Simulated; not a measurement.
# Tb2Mn2Si2, PBE: a self-consistent calculation at fixed positions

Program: an electronic-structure code (development build), plane waves with its own PAW datasets. The cell matches entry 1540847 of the Crystallography Open Database, at 0.983 times its volume per atom.

## Input

Lengths are in Å, energies in eV and positions fractional. Keys for the starting density, mixing and convergence are left out.

```yaml
crystal:
  lattice:
    - [3.98395164, 0.0, 0.0]
    - [0.0, 3.98395164, 0.0]
    - [0.0, 0.0, 7.09097656]
  atoms:
    - { symbol: Tb, position: [0.0, 0.5, 0.666] }
    - { symbol: Tb, position: [0.5, 0.0, 0.334] }
    - { symbol: Mn, position: [0.0, 0.0, 0.0] }
    - { symbol: Mn, position: [0.5, 0.5, 0.0] }
    - { symbol: Si, position: [0.0, 0.5, 0.216] }
    - { symbol: Si, position: [0.5, 0.0, 0.784] }
kpoints:
  mp_grid: { grid: [5, 5, 3], shift: [0.0, 0.0, 0.5] }
magnetization:
  spin_polarized: true
scf:
  occupations: { method: fermi_dirac, width: 0.0574 }
hamiltonian:
  pseudopotentials: { kind: paw }
  xc: pbe
basis:
  ecutwfc: 420
```

## Result

- Free energy: -28959.9369 eV per cell, -4826.6562 eV per atom (its zero depends on the PAW datasets)
- Energy extrapolated to zero smearing: -28959.8724 eV per cell
- Valence electrons: 76
- k-points at the start of the run: 12
- Spin: collinear
- Total spin moment of the cell: about -8.1 μB

Electrons near each atom are the smooth valence density's integral over a sphere (radii in Å: Tb 1.40, Mn 1.40, Si 1.40). The spheres may overlap, only waves up to 11 Å⁻¹ are summed, and the values aren't ionic charges. The spin moments are the program's own, from other spheres that don't overlap.

| Atom | Electrons | Spin moment, μB |
|---|---|---|
| Tb 1 | 16.79 | -5.99 |
| Tb 2 | 16.79 | -5.99 |
| Mn 3 | 14.57 | 2.16 |
| Mn 4 | 14.57 | 2.16 |
| Si 5 | 3.55 | -0.07 |
| Si 6 | 3.55 | -0.07 |

Long-wave Fourier components of the smooth valence density, as its integral over the cell times exp(-iG·r), in electrons:

| h k l | d, Å | Re | Im |
|---|---|---|---|
| 0 0 1 | 7.091 | 12.1 | 0.00 |
| 0 0 2 | 3.546 | 6.94 | 0.00 |
| 0 1 1 | 3.473 | 0.00 | -19.0 |
| 0 1 -1 | 3.473 | 0.00 | 19.0 |
| 1 0 1 | 3.473 | 0.00 | 19.0 |
| 1 0 -1 | 3.473 | 0.00 | -19.0 |
| 1 1 0 | 2.817 | -3.71 | 0.00 |
| 1 -1 0 | 2.817 | -3.71 | 0.00 |
| 0 1 2 | 2.648 | 0.00 | 18.5 |
| 0 1 -2 | 2.648 | 0.00 | -18.5 |
| 1 0 2 | 2.648 | 0.00 | -18.5 |
| 1 0 -2 | 2.648 | 0.00 | 18.5 |
| 1 1 1 | 2.618 | 29.0 | 0.00 |
| 1 1 -1 | 2.618 | 29.0 | 0.00 |

This state isn't known to be the ground state. An open f shell has many self-consistent states, and a run often ends in a higher one.
